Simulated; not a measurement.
# S2O8Sn4, a composed functional: a self-consistent calculation at fixed positions

Program: an electronic-structure code (development build), plane waves with its own PAW datasets. The cell is a known structure type with other elements put in, then strained and with its atoms displaced. It was generated, and needn't be a real material.

## Input

Lengths are in Å, energies in eV and positions fractional. Keys for the starting density, mixing and convergence are left out.

```yaml
crystal:
  lattice:
    - [-6.101856, 0.016818, 0.026034]
    - [3.027967, 0.034245, 5.43513]
    - [3.03255, 6.682095, 0.039831]
  atoms:
    - { symbol: S, position: [0.124107, 0.258328, 0.247348] }
    - { symbol: S, position: [0.869873, 0.740969, 0.762445] }
    - { symbol: O, position: [0.280513, 0.397629, 0.1299] }
    - { symbol: O, position: [0.15676, 0.411038, 0.383324] }
    - { symbol: O, position: [0.285545, 0.096813, 0.413656] }
    - { symbol: O, position: [0.831774, 0.077166, 0.111482] }
    - { symbol: O, position: [0.706827, 0.572712, 0.881733] }
    - { symbol: O, position: [0.870433, 0.5872, 0.612849] }
    - { symbol: O, position: [0.744991, 0.91249, 0.606699] }
    - { symbol: O, position: [0.179906, 0.930002, 0.862239] }
    - { symbol: Sn, position: [0.4392, 0.897081, 0.242253] }
    - { symbol: Sn, position: [0.797812, 0.622554, 0.250285] }
    - { symbol: Sn, position: [0.560663, 0.123615, 0.7444] }
    - { symbol: Sn, position: [0.190176, 0.400962, 0.727244] }
kpoints:
  mp_grid: { grid: [4, 4, 3], shift: [0.0, 0.5, 0.5] }
magnetization:
  spin_polarized: false
scf:
  occupations: { method: cold, width: 0.0118 }
  lower_state_search: "off"
hamiltonian:
  pseudopotentials: { kind: paw }
  xc: { exchange: { pbe: 0.58, b88: 0.42 }, correlation: vwn5 }
basis:
  ecutwfc: 420
```

## Result

- Free energy: -30796.2055 eV per cell, -2199.7290 eV per atom (its zero depends on the PAW datasets)
- Energy extrapolated to zero smearing: -30796.2054 eV per cell
- Valence electrons: 116
- k-points at the start of the run: 24
- Spin: not polarised

Electrons near each atom are the smooth valence density's integral over a sphere (radii in Å: S 1.32, O 0.95, Sn 1.40). The spheres may overlap, only waves up to 11 Å⁻¹ are summed, and the values aren't ionic charges.

| Atom | Electrons |
|---|---|
| S 1 | 9.60 |
| S 2 | 8.55 |
| O 3 | 6.07 |
| O 4 | 6.06 |
| O 5 | 5.73 |
| O 6 | 5.80 |
| O 7 | 5.93 |
| O 8 | 5.81 |
| O 9 | 5.78 |
| O 10 | 5.78 |
| Sn 11 | 12.02 |
| Sn 12 | 12.03 |
| Sn 13 | 12.05 |
| Sn 14 | 12.02 |

Long-wave Fourier components of the smooth valence density, as its integral over the cell times exp(-iG·r), in electrons:

| h k l | d, Å | Re | Im |
|---|---|---|---|
| 0 0 1 | 6.690 | -2.94 | 0.67 |
| 0 1 0 | 5.447 | -0.22 | -1.24 |
| 1 0 0 | 4.983 | 0.34 | -0.35 |
| 1 0 -1 | 4.941 | 3.08 | 1.11 |
| 1 -1 -1 | 4.936 | -4.86 | 1.78 |
| 1 -1 0 | 4.926 | 3.58 | -1.05 |
| 0 1 1 | 4.257 | 6.59 | 0.50 |
| 0 1 -1 | 4.192 | -4.33 | 1.74 |
| 1 0 1 | 3.445 | -6.97 | 3.35 |
| 1 -1 -2 | 3.419 | -9.21 | -0.32 |
| 1 -1 1 | 3.409 | 7.96 | -2.36 |
| 1 0 -2 | 3.403 | -5.17 | 1.85 |
| 0 0 2 | 3.345 | -36.1 | -4.03 |
| 1 1 0 | 3.061 | -35.0 | 1.55 |

This state isn't known to be the ground state.
